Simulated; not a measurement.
# CeCl, r2SCAN: a self-consistent calculation at fixed positions

Program: an electronic-structure code (development build), plane waves with its own PAW datasets. The cell is a known structure type with other elements put in, then strained and with its atoms displaced. It was generated, and needn't be a real material.

## Input

Lengths are in Å, energies in eV and positions fractional. Keys for the starting density, mixing and convergence are left out.

```yaml
crystal:
  lattice:
    - [4.69539, -0.018686, -0.008978]
    - [-0.018686, 4.68805, -0.001847]
    - [-0.008978, -0.001847, 4.684788]
  atoms:
    - { symbol: Ce, position: [0.994006, 0.995966, 0.994753] }
    - { symbol: Cl, position: [0.543598, 0.513177, 0.502851] }
kpoints:
  mp_grid: { grid: [4, 4, 4], shift: [0.5, 0.0, 0.0] }
magnetization:
  spin_polarized: false
scf:
  occupations: { method: fermi_dirac, width: 0.1398 }
  lower_state_search: standard
hamiltonian:
  pseudopotentials: { kind: paw }
  xc: r2scan
basis:
  ecutwfc: 500
```

## Result

- Free energy: -7673.3729 eV per cell, -3836.6865 eV per atom (its zero depends on the PAW datasets)
- Energy extrapolated to zero smearing: -7673.0311 eV per cell
- Valence electrons: 19
- k-points at the start of the run: 32
- Spin: not polarised

Electrons near each atom are the smooth valence density's integral over a sphere (radii in Å: Ce 1.40, Cl 1.28). The spheres may overlap, only waves up to 11 Å⁻¹ are summed, and the values aren't ionic charges.

| Atom | Electrons |
|---|---|
| Ce 1 | 9.20 |
| Cl 2 | 6.10 |

Long-wave Fourier components of the smooth valence density, as its integral over the cell times exp(-iG·r), in electrons:

| h k l | d, Å | Re | Im |
|---|---|---|---|
| 1 0 0 | 4.695 | 2.33 | 1.77 |
| 0 1 0 | 4.688 | 2.20 | 0.64 |
| 0 0 1 | 4.685 | 2.17 | 0.35 |
| 1 -1 0 | 3.331 | 9.33 | -0.71 |
| 1 0 -1 | 3.323 | 9.24 | -1.00 |
| 0 1 -1 | 3.315 | 9.38 | -0.30 |
| 0 1 1 | 3.312 | 9.34 | -0.10 |
| 1 0 1 | 3.310 | 9.14 | -0.78 |
| 1 1 0 | 3.304 | 9.05 | -1.07 |
| 1 -1 -1 | 2.717 | 0.97 | 0.43 |
| 1 -1 1 | 2.712 | 0.98 | 0.79 |
| 1 1 -1 | 2.704 | 1.08 | 1.09 |
| 1 1 1 | 2.696 | 1.10 | 1.43 |
| 2 0 0 | 2.348 | 4.87 | -0.91 |

This state isn't known to be the ground state.
